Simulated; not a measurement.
# Si2Pt2Th, PBE0: a self-consistent calculation at fixed positions

Program: an electronic-structure code (development build), plane waves with its own PAW datasets. The cell is strained, with displaced atoms. It was generated, and needn't be a real material.

## Input

Lengths are in Å, energies in eV and positions fractional. Keys for the starting density, mixing and convergence are left out.

```yaml
crystal:
  lattice:
    - [0.025034, 4.214772, 0.152063]
    - [4.283355, 0.025034, -0.162051]
    - [2.340509, 1.945072, -4.886523]
  atoms:
    - { symbol: Si, position: [0.373139, 0.383525, 0.247507] }
    - { symbol: Si, position: [0.625868, 0.590163, 0.762412] }
    - { symbol: Pt, position: [0.74699, 0.237651, 0.506157] }
    - { symbol: Pt, position: [0.263929, 0.734622, 0.49609] }
    - { symbol: Th, position: [0.990951, 0.995862, 0.997642] }
kpoints:
  mp_grid: { grid: [3, 3, 3], shift: [0, 0, 0] }
magnetization:
  spin_polarized: false
scf:
  occupations: { method: cold, width: 0.0177 }
hamiltonian:
  pseudopotentials: { kind: paw }
  xc: pbe0
basis:
  ecutwfc: 420
```

## Result

The hybrid ran on the mesh above. Its free energy and density were then corrected to a 5×5×4 mesh, by adding the change that a PBE run showed between the two meshes.

- Free energy: -39555.4586 eV per cell, -7911.0917 eV per atom (its zero depends on the PAW datasets)
- Valence electrons: 56
- k-points at the start of the run: 14
- Spin: not polarised

Electrons near each atom are the smooth valence density's integral over a sphere (radii in Å: Si 1.40, Pt 1.40, Th 1.40). The spheres may overlap, only waves up to 11 Å⁻¹ are summed, and the values aren't ionic charges.

| Atom | Electrons |
|---|---|
| Si 1 | 3.86 |
| Si 2 | 3.85 |
| Pt 3 | 17.32 |
| Pt 4 | 17.32 |
| Th 5 | 8.48 |

Long-wave Fourier components of the smooth valence density, as its integral over the cell times exp(-iG·r), in electrons:

| h k l | d, Å | Re | Im |
|---|---|---|---|
| 0 0 1 | 4.861 | -21.7 | 0.32 |
| 0 1 1 | 4.028 | 4.64 | 0.19 |
| 1 0 0 | 3.967 | 1.79 | 0.40 |
| 0 1 0 | 3.807 | 2.48 | -0.12 |
| 1 0 1 | 3.762 | 3.41 | 0.46 |
| 1 1 1 | 3.022 | -16.0 | -0.51 |
| 1 -1 0 | 2.974 | -15.8 | 2.58 |
| 0 1 2 | 2.683 | 2.51 | 0.08 |
| 1 -1 -1 | 2.664 | 21.8 | -2.15 |
| 1 0 -1 | 2.662 | 5.38 | 0.11 |
| 1 1 2 | 2.569 | 21.0 | 1.00 |
| 1 1 0 | 2.564 | 21.1 | 1.19 |
| 0 1 -1 | 2.492 | 2.42 | 0.05 |
| 1 0 2 | 2.482 | 3.00 | 0.15 |

This state isn't known to be the ground state.
